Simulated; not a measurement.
# W2Sb4, r2SCAN: a self-consistent calculation at fixed positions

Program: an electronic-structure code (development build), plane waves with its own PAW datasets. The cell is a known structure type with other elements put in, then strained and with its atoms displaced. It was generated, and needn't be a real material.

## Input

Lengths are in Å, energies in eV and positions fractional. Keys for the starting density, mixing and convergence are left out.

```yaml
crystal:
  lattice:
    - [6.16346, -0.03656, 0.08349]
    - [-0.041693, 6.869417, -0.069542]
    - [0.045315, -0.033097, 3.231741]
  atoms:
    - { symbol: W, position: [0.968445, 0.017392, 0.04013] }
    - { symbol: W, position: [0.498631, 0.496908, 0.472767] }
    - { symbol: Sb, position: [0.158819, 0.398815, 0.061326] }
    - { symbol: Sb, position: [0.86563, 0.594614, 0.900021] }
    - { symbol: Sb, position: [0.644393, 0.14586, 0.532125] }
    - { symbol: Sb, position: [0.335063, 0.872848, 0.433845] }
kpoints:
  mp_grid: { grid: [3, 3, 6], shift: [0.0, 0.5, 0.5] }
magnetization:
  spin_polarized: false
scf:
  occupations: { method: fermi_dirac }
  lower_state_search: "off"
hamiltonian:
  pseudopotentials: { kind: paw }
  xc: r2scan
basis:
  ecutwfc: 500
```

## Result

- Free energy: -46785.5490 eV per cell, -7797.5915 eV per atom (its zero depends on the PAW datasets)
- Energy extrapolated to zero smearing: -46785.4519 eV per cell
- Valence electrons: 88
- k-points at the start of the run: 27
- Spin: not polarised

Electrons near each atom are the smooth valence density's integral over a sphere (radii in Å: W 1.40, Sb 1.40). The spheres may overlap, only waves up to 11 Å⁻¹ are summed, and the values aren't ionic charges.

| Atom | Electrons |
|---|---|
| W 1 | 12.23 |
| W 2 | 12.46 |
| Sb 3 | 13.53 |
| Sb 4 | 13.42 |
| Sb 5 | 13.41 |
| Sb 6 | 13.21 |

Long-wave Fourier components of the smooth valence density, as its integral over the cell times exp(-iG·r), in electrons:

| h k l | d, Å | Re | Im |
|---|---|---|---|
| 0 1 0 | 6.868 | -4.40 | -3.06 |
| 1 0 0 | 6.161 | 0.77 | 0.09 |
| 1 -1 0 | 4.613 | -3.25 | 0.29 |
| 1 1 0 | 4.560 | 4.68 | 2.52 |
| 0 2 0 | 3.434 | 20.3 | -0.91 |
| 0 0 1 | 3.230 | -1.73 | -3.27 |
| 2 0 0 | 3.081 | 2.99 | 2.91 |
| 1 -2 0 | 3.014 | -23.2 | 2.02 |
| 1 2 0 | 2.985 | 32.7 | -1.98 |
| 0 1 -1 | 2.946 | -8.06 | 3.19 |
| 0 1 1 | 2.901 | -10.3 | -3.88 |
| 1 0 1 | 2.894 | 21.2 | 1.82 |
| 1 0 -1 | 2.829 | 41.5 | -1.76 |
| 2 -1 0 | 2.823 | 19.7 | 2.43 |

This state isn't known to be the ground state.
